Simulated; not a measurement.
# La6S3, PBE: a self-consistent calculation at fixed positions

Program: an electronic-structure code (development build), plane waves with its own PAW datasets. The system is an isolated atom, molecule or cluster in a periodic box.

## Input

Lengths are in Å, energies in eV and positions fractional. Keys for the starting density, mixing and convergence are left out.

```yaml
crystal:
  lattice:
    - [19.200009, 0.0, 0.0]
    - [0.0, 19.200009, 0.0]
    - [0.0, 0.0, 19.200009]
  atoms:
    - { symbol: La, position: [0.5, 0.5, 0.5] }
    - { symbol: S, position: [0.602898181, 0.559408241, 0.57440058] }
    - { symbol: S, position: [0.5, 0.381183405, 0.57440058] }
    - { symbol: La, position: [0.705796363, 0.5, 0.5] }
    - { symbol: La, position: [0.602898181, 0.678224836, 0.5] }
    - { symbol: La, position: [0.397101819, 0.440591645, 0.648801159] }
    - { symbol: S, position: [0.397101819, 0.559408241, 0.57440058] }
    - { symbol: La, position: [0.294203637, 0.5, 0.5] }
    - { symbol: La, position: [0.397101819, 0.678224836, 0.5] }
kpoints:
  mp_grid: { grid: [1, 1, 1], shift: [0.0, 0.0, 0.0] }
magnetization:
  spin_polarized: false
scf:
  occupations: { method: fermi_dirac, width: 0.0641 }
  lower_state_search: "off"
hamiltonian:
  pseudopotentials: { kind: paw }
  xc: pbe
basis:
  ecutwfc: 420
```

## Result

- Free energy: -40203.9604 eV per cell, -4467.1067 eV per atom (its zero depends on the PAW datasets)
- Energy extrapolated to zero smearing: -40203.7931 eV per cell
- Valence electrons: 84
- k-points at the start of the run: 1
- Spin: not polarised

Electrons near each atom are the smooth valence density's integral over a sphere (radii in Å: La 1.40, S 1.32). The spheres may overlap, only waves up to 11 Å⁻¹ are summed, and the values aren't ionic charges.

| Atom | Electrons |
|---|---|
| La 1 | 8.30 |
| S 2 | 5.42 |
| S 3 | 5.29 |
| La 4 | 8.16 |
| La 5 | 8.19 |
| La 6 | 8.29 |
| S 7 | 5.52 |
| La 8 | 8.21 |
| La 9 | 8.21 |

Long-wave Fourier components of the smooth valence density, as its integral over the cell times exp(-iG·r), in electrons:

| h k l | d, Å | Re | Im |
|---|---|---|---|
| 0 0 1 | 19.200 | -75.5 | 16.6 |
| 0 1 0 | 19.200 | -66.6 | 15.5 |
| 1 0 0 | 19.200 | -57.5 | -6.31 |
| 0 1 1 | 13.576 | 62.3 | -31.0 |
| 0 1 -1 | 13.576 | 56.4 | -1.94 |
| 1 0 1 | 13.576 | 56.0 | -9.65 |
| 1 0 -1 | 13.576 | 46.2 | 17.2 |
| 1 1 0 | 13.576 | 41.7 | -5.40 |
| 1 -1 0 | 13.576 | 46.2 | 16.8 |
| 1 1 1 | 11.085 | -44.2 | 18.5 |
| 1 1 -1 | 11.085 | -30.1 | -1.34 |
| 1 -1 1 | 11.085 | -41.6 | -2.03 |
| 1 -1 -1 | 11.085 | -38.0 | -28.8 |
| 0 0 2 | 9.600 | 56.0 | -23.2 |

This state isn't known to be the ground state.
